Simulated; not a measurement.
# Sb4Mn3, PBE: a self-consistent calculation at fixed positions

Program: an electronic-structure code (development build), plane waves with its own PAW datasets. The cell is a crystal's, with a point defect. It was generated, and needn't be a real material.

## Input

Lengths are in Å, energies in eV and positions fractional. Keys for the starting density, mixing and convergence are left out.

```yaml
crystal:
  lattice:
    - [6.251786, 3.610616, -0.007742]
    - [-2.082645, 3.608393, -0.001213]
    - [-0.004527, -0.004557, 5.773879]
  atoms:
    - { symbol: Sb, position: [0.144538, 0.442818, 0.235348] }
    - { symbol: Sb, position: [0.667076, 0.054793, 0.261338] }
    - { symbol: Sb, position: [0.342478, 0.035638, 0.696327] }
    - { symbol: Sb, position: [0.856629, 0.511532, 0.748867] }
    - { symbol: Mn, position: [0.016888, 0.033332, 0.989537] }
    - { symbol: Mn, position: [0.977116, 0.946978, 0.513839] }
    - { symbol: Mn, position: [0.525766, 0.4887, 0.497417] }
kpoints:
  mp_grid: { grid: [3, 4, 3], shift: [0.0, 0.0, 0.5] }
magnetization:
  spin_polarized: false
scf:
  occupations: { method: gaussian, width: 0.2296 }
  lower_state_search: "off"
hamiltonian:
  pseudopotentials: { kind: paw }
  xc: pbe
basis:
  ecutwfc: 420
```

## Result

- Free energy: -37630.2678 eV per cell, -5375.7525 eV per atom (its zero depends on the PAW datasets)
- Energy extrapolated to zero smearing: -37630.0680 eV per cell
- Valence electrons: 105
- k-points at the start of the run: 19
- Spin: not polarised

Electrons near each atom are the smooth valence density's integral over a sphere (radii in Å: Sb 1.40, Mn 1.40). The spheres may overlap, only waves up to 11 Å⁻¹ are summed, and the values aren't ionic charges.

| Atom | Electrons |
|---|---|
| Sb 1 | 13.07 |
| Sb 2 | 13.07 |
| Sb 3 | 13.01 |
| Sb 4 | 13.15 |
| Mn 5 | 14.44 |
| Mn 6 | 14.45 |
| Mn 7 | 14.37 |

Long-wave Fourier components of the smooth valence density, as its integral over the cell times exp(-iG·r), in electrons:

| h k l | d, Å | Re | Im |
|---|---|---|---|
| 1 0 0 | 7.220 | 16.4 | 3.13 |
| 0 0 1 | 5.774 | -17.4 | 1.21 |
| 1 0 -1 | 4.514 | 14.6 | -5.55 |
| 1 0 1 | 4.504 | 16.5 | -1.62 |
| 0 1 0 | 4.166 | 11.1 | -8.72 |
| 2 0 0 | 3.610 | 19.3 | -2.24 |
| 1 1 0 | 3.609 | 8.05 | 1.46 |
| 1 -1 0 | 3.608 | 14.0 | -5.28 |
| 0 1 -1 | 3.380 | 12.4 | -5.52 |
| 0 1 1 | 3.378 | 1.40 | -3.57 |
| 2 0 -1 | 3.064 | 24.7 | -7.58 |
| 1 1 -1 | 3.062 | -33.8 | -3.73 |
| 1 -1 -1 | 3.061 | -38.4 | 5.95 |
| 1 -1 1 | 3.059 | 21.0 | 11.8 |

This state isn't known to be the ground state.
